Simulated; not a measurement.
# B4Os4, r2SCAN with spin-orbit coupling: a self-consistent calculation at fixed positions

Program: an electronic-structure code (development build), plane waves with its own PAW datasets. The cell is a known structure type with other elements put in, at an estimated volume. It was generated, and needn't be a real material.

## Input

Lengths are in Å, energies in eV and positions fractional. Keys for the starting density, mixing and convergence are left out.

```yaml
crystal:
  lattice:
    - [4.176318, 0.0, 0.0]
    - [0.0, 4.176318, 0.0]
    - [0.0, 0.0, 4.176318]
  atoms:
    - { symbol: B, position: [0.84, 0.84, 0.84] }
    - { symbol: B, position: [0.66, 0.16, 0.34] }
    - { symbol: B, position: [0.34, 0.66, 0.16] }
    - { symbol: B, position: [0.16, 0.34, 0.66] }
    - { symbol: Os, position: [0.14, 0.14, 0.14] }
    - { symbol: Os, position: [0.36, 0.86, 0.64] }
    - { symbol: Os, position: [0.64, 0.36, 0.86] }
    - { symbol: Os, position: [0.86, 0.64, 0.36] }
kpoints:
  mp_grid: { grid: [4, 4, 4], shift: [0.0, 0.0, 0.0] }
magnetization:
  noncollinear: true
  spin_orbit: true
scf:
  occupations: { method: methfessel_paxton, width: 0.0695 }
hamiltonian:
  pseudopotentials: { kind: paw_fr }
  xc: r2scan
basis:
  ecutwfc: 500
```

## Result

- Free energy: -46114.8111 eV per cell, -5764.3514 eV per atom (its zero depends on the PAW datasets)
- Energy extrapolated to zero smearing: -46114.8113 eV per cell
- Valence electrons: 76
- k-points at the start of the run: 11
- Spin: spinor wavefunctions, with every site's spin moment under 0.01 μB

Electrons near each atom are the smooth valence density's integral over a sphere (radii in Å: B 1.15, Os 1.40). The spheres may overlap, only waves up to 11 Å⁻¹ are summed, and the values aren't ionic charges.

| Atom | Electrons |
|---|---|
| B 1 | 3.39 |
| B 2 | 3.39 |
| B 3 | 3.39 |
| B 4 | 3.39 |
| Os 5 | 15.95 |
| Os 6 | 15.95 |
| Os 7 | 15.95 |
| Os 8 | 15.95 |

Long-wave Fourier components of the smooth valence density, as the integral over the cell of the density times exp(-iG·r), in electrons:

| h k l | d, Å | Re | Im |
|---|---|---|---|
| 0 1 1 | 2.953 | 0.00 | -15.2 |
| 0 1 -1 | 2.953 | 0.00 | -15.2 |
| 1 0 1 | 2.953 | 0.00 | -15.2 |
| 1 0 -1 | 2.953 | 0.00 | 15.2 |
| 1 1 0 | 2.953 | 0.00 | -15.2 |
| 1 -1 0 | 2.953 | 0.00 | -15.2 |
| 1 1 1 | 2.411 | 7.81 | 10.5 |
| 1 1 -1 | 2.411 | 7.81 | -10.5 |
| 1 -1 1 | 2.411 | 7.81 | -10.5 |
| 1 -1 -1 | 2.411 | 7.81 | 10.5 |
| 0 0 2 | 2.088 | -5.09 | 0.00 |
| 0 2 0 | 2.088 | -5.09 | 0.00 |
| 2 0 0 | 2.088 | -5.09 | 0.00 |
| 0 1 2 | 1.868 | 0.00 | -10.4 |

This state isn't known to be the ground state.
